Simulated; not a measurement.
# TeLa, PBE: a self-consistent calculation at fixed positions

Program: an electronic-structure code (development build), plane waves with its own PAW datasets. The cell is a known structure type with other elements put in, at an estimated volume. It was generated, and needn't be a real material.

## Input

Lengths are in Å, energies in eV and positions fractional. Keys for the starting density, mixing and convergence are left out.

```yaml
crystal:
  lattice:
    - [0.0, 3.334836, 3.334836]
    - [3.334836, 0.0, 3.334836]
    - [3.334836, 3.334836, 0.0]
  atoms:
    - { symbol: Te, position: [0.0, 0.0, 0.0] }
    - { symbol: La, position: [0.5, 0.5, 0.5] }
kpoints:
  mp_grid: { grid: [5, 5, 5], shift: [0.0, 0.0, 0.0] }
magnetization:
  spin_polarized: false
scf:
  occupations: { method: fermi_dirac }
  lower_state_search: "off"
hamiltonian:
  pseudopotentials: { kind: paw }
  xc: pbe
basis:
  ecutwfc: 420
```

## Result

- Free energy: -13233.1962 eV per cell, -6616.5981 eV per atom (its zero depends on the PAW datasets)
- Energy extrapolated to zero smearing: -13233.1703 eV per cell
- Valence electrons: 27
- k-points at the start of the run: 10
- Spin: not polarised

Electrons near each atom are the smooth valence density's integral over a sphere (radii in Å: Te 1.40, La 1.40). The spheres may overlap, only waves up to 11 Å⁻¹ are summed, and the values aren't ionic charges.

| Atom | Electrons |
|---|---|
| Te 1 | 14.19 |
| La 2 | 8.15 |

Long-wave Fourier components of the smooth valence density, as its integral over the cell times exp(-iG·r), in electrons:

| h k l | d, Å | Re | Im |
|---|---|---|---|
| 0 0 1 | 3.851 | 5.73 | 0.00 |
| 0 1 0 | 3.851 | 5.73 | 0.00 |
| 1 0 0 | 3.851 | 5.73 | 0.00 |
| 1 1 1 | 3.851 | 5.73 | 0.00 |
| 0 1 1 | 3.335 | 14.9 | 0.00 |
| 1 0 1 | 3.335 | 14.9 | 0.00 |
| 1 1 0 | 3.335 | 14.9 | 0.00 |
| 0 1 -1 | 2.358 | 9.76 | 0.00 |
| 1 0 -1 | 2.358 | 9.76 | 0.00 |
| 1 1 2 | 2.358 | 9.76 | 0.00 |
| 1 2 1 | 2.358 | 9.76 | 0.00 |
| 1 -1 0 | 2.358 | 9.76 | 0.00 |
| 2 1 1 | 2.358 | 9.76 | 0.00 |
| 0 1 2 | 2.011 | 4.47 | 0.00 |

This state isn't known to be the ground state.
